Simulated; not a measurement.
# BaMg2B2, HSE06: a self-consistent calculation at fixed positions

Program: an electronic-structure code (development build), plane waves with its own PAW datasets. The cell is a known structure type with other elements put in, at an estimated volume. It was generated, and needn't be a real material.

## Input

Lengths are in Å, energies in eV and positions fractional. Keys for the starting density, mixing and convergence are left out.

```yaml
crystal:
  lattice:
    - [0.0, 4.328881, 0.0]
    - [4.328881, 0.0, 0.0]
    - [2.164441, 2.164441, -5.162074]
  atoms:
    - { symbol: Ba, position: [0.0, 0.0, 0.0] }
    - { symbol: Mg, position: [0.75, 0.25, 0.5] }
    - { symbol: Mg, position: [0.25, 0.75, 0.5] }
    - { symbol: B, position: [0.388, 0.388, 0.224] }
    - { symbol: B, position: [0.612, 0.612, 0.776] }
kpoints:
  mp_grid: { grid: [3, 3, 2], shift: [0, 0, 0] }
magnetization:
  spin_polarized: false
scf:
  occupations: { method: fermi_dirac, width: 0.0797 }
hamiltonian:
  pseudopotentials: { kind: paw }
  xc: hse06
basis:
  ecutwfc: 420
```

## Result

The hybrid ran on the mesh above. Its free energy and density were then corrected to a 5×5×4 mesh, by adding the change that a PBE run showed between the two meshes.

- Free energy: -10111.8524 eV per cell, -2022.3705 eV per atom (its zero depends on the PAW datasets)
- Valence electrons: 36
- k-points at the start of the run: 8
- Spin: not polarised

Electrons near each atom are the smooth valence density's integral over a sphere (radii in Å: Ba 1.40, Mg 1.40, B 1.15). The spheres may overlap, only waves up to 11 Å⁻¹ are summed, and the values aren't ionic charges.

| Atom | Electrons |
|---|---|
| Ba 1 | 7.44 |
| Mg 2 | 9.04 |
| Mg 3 | 9.04 |
| B 4 | 2.33 |
| B 5 | 2.33 |

Long-wave Fourier components of the smooth valence density, as its integral over the cell times exp(-iG·r), in electrons:

| h k l | d, Å | Re | Im |
|---|---|---|---|
| 0 0 1 | 5.162 | -9.77 | 0.00 |
| 0 1 0 | 3.992 | 2.16 | 0.00 |
| 0 1 1 | 3.992 | 2.16 | 0.00 |
| 1 0 0 | 3.992 | 2.16 | 0.00 |
| 1 0 1 | 3.992 | 2.16 | 0.00 |
| 1 -1 0 | 3.061 | -8.06 | 0.00 |
| 1 1 1 | 3.061 | -8.08 | 0.00 |
| 0 1 2 | 2.694 | 3.97 | 0.00 |
| 0 1 -1 | 2.694 | 3.97 | 0.00 |
| 1 0 2 | 2.694 | 3.97 | 0.00 |
| 1 0 -1 | 2.694 | 3.97 | 0.00 |
| 1 1 0 | 2.633 | 16.2 | 0.00 |
| 1 1 2 | 2.633 | 16.2 | 0.00 |
| 1 -1 1 | 2.633 | 16.2 | 0.00 |

This state isn't known to be the ground state.
